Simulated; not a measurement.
# H2O4, r2SCAN: a self-consistent calculation at fixed positions

Program: an electronic-structure code (development build), plane waves with its own PAW datasets. The cell is a known structure type with other elements put in, then strained and with its atoms displaced. It was generated, and needn't be a real material.

## Input

Lengths are in Å, energies in eV and positions fractional. Keys for the starting density, mixing and convergence are left out.

```yaml
crystal:
  lattice:
    - [-0.003257, 3.550077, 0.061702]
    - [3.661543, -0.003257, 0.017168]
    - [1.81484, 1.722002, -2.962249]
  atoms:
    - { symbol: H, position: [0.007321, 0.987567, 0.003492] }
    - { symbol: H, position: [0.759462, 0.244015, 0.498981] }
    - { symbol: O, position: [0.357289, 0.336589, 0.757484] }
    - { symbol: O, position: [0.656523, 0.115927, 0.243464] }
    - { symbol: O, position: [0.865583, 0.914996, 0.768068] }
    - { symbol: O, position: [0.089189, 0.631295, 0.229618] }
kpoints:
  mp_grid: { grid: [6, 6, 6], shift: [0.5, 0.5, 0.5] }
magnetization:
  spin_polarized: false
scf:
  occupations: { method: fermi_dirac }
  lower_state_search: "off"
hamiltonian:
  pseudopotentials: { kind: paw }
  xc: r2scan
total_charge: 2
basis:
  ecutwfc: 500
```

## Result

- Free energy: -2291.4340 eV per cell, -381.9057 eV per atom (its zero depends on the PAW datasets)
- Energy extrapolated to zero smearing: -2291.3411 eV per cell
- Valence electrons: 24
- k-points at the start of the run: 108
- Spin: not polarised

Electrons near each atom are the smooth valence density's integral over a sphere (radii in Å: H 0.66, O 0.95). The spheres may overlap, only waves up to 11 Å⁻¹ are summed, and the values aren't ionic charges.

| Atom | Electrons |
|---|---|
| H 1 | 0.68 |
| H 2 | 0.57 |
| O 3 | 4.94 |
| O 4 | 4.94 |
| O 5 | 5.01 |
| O 6 | 4.99 |

Long-wave Fourier components of the smooth valence density, as its integral over the cell times exp(-iG·r), in electrons:

| h k l | d, Å | Re | Im |
|---|---|---|---|
| 0 1 0 | 3.139 | 2.23 | -1.59 |
| 0 1 1 | 3.112 | 2.25 | 1.98 |
| 1 0 0 | 3.102 | 1.92 | 1.57 |
| 1 0 1 | 3.009 | 2.35 | -1.47 |
| 0 0 1 | 3.000 | 1.37 | -0.01 |
| 1 -1 0 | 2.551 | 0.08 | 0.59 |
| 1 1 1 | 2.546 | 0.17 | 0.77 |
| 1 1 0 | 1.972 | 0.04 | 10.4 |
| 1 -1 -1 | 1.961 | 1.03 | -10.4 |
| 1 -1 1 | 1.926 | 0.04 | 10.0 |
| 1 1 2 | 1.912 | 1.11 | -9.81 |
| 0 2 1 | 1.831 | -8.42 | -0.05 |
| 2 0 1 | 1.774 | -8.18 | -0.95 |
| 1 0 -1 | 1.769 | -0.24 | 0.36 |

This state isn't known to be the ground state.
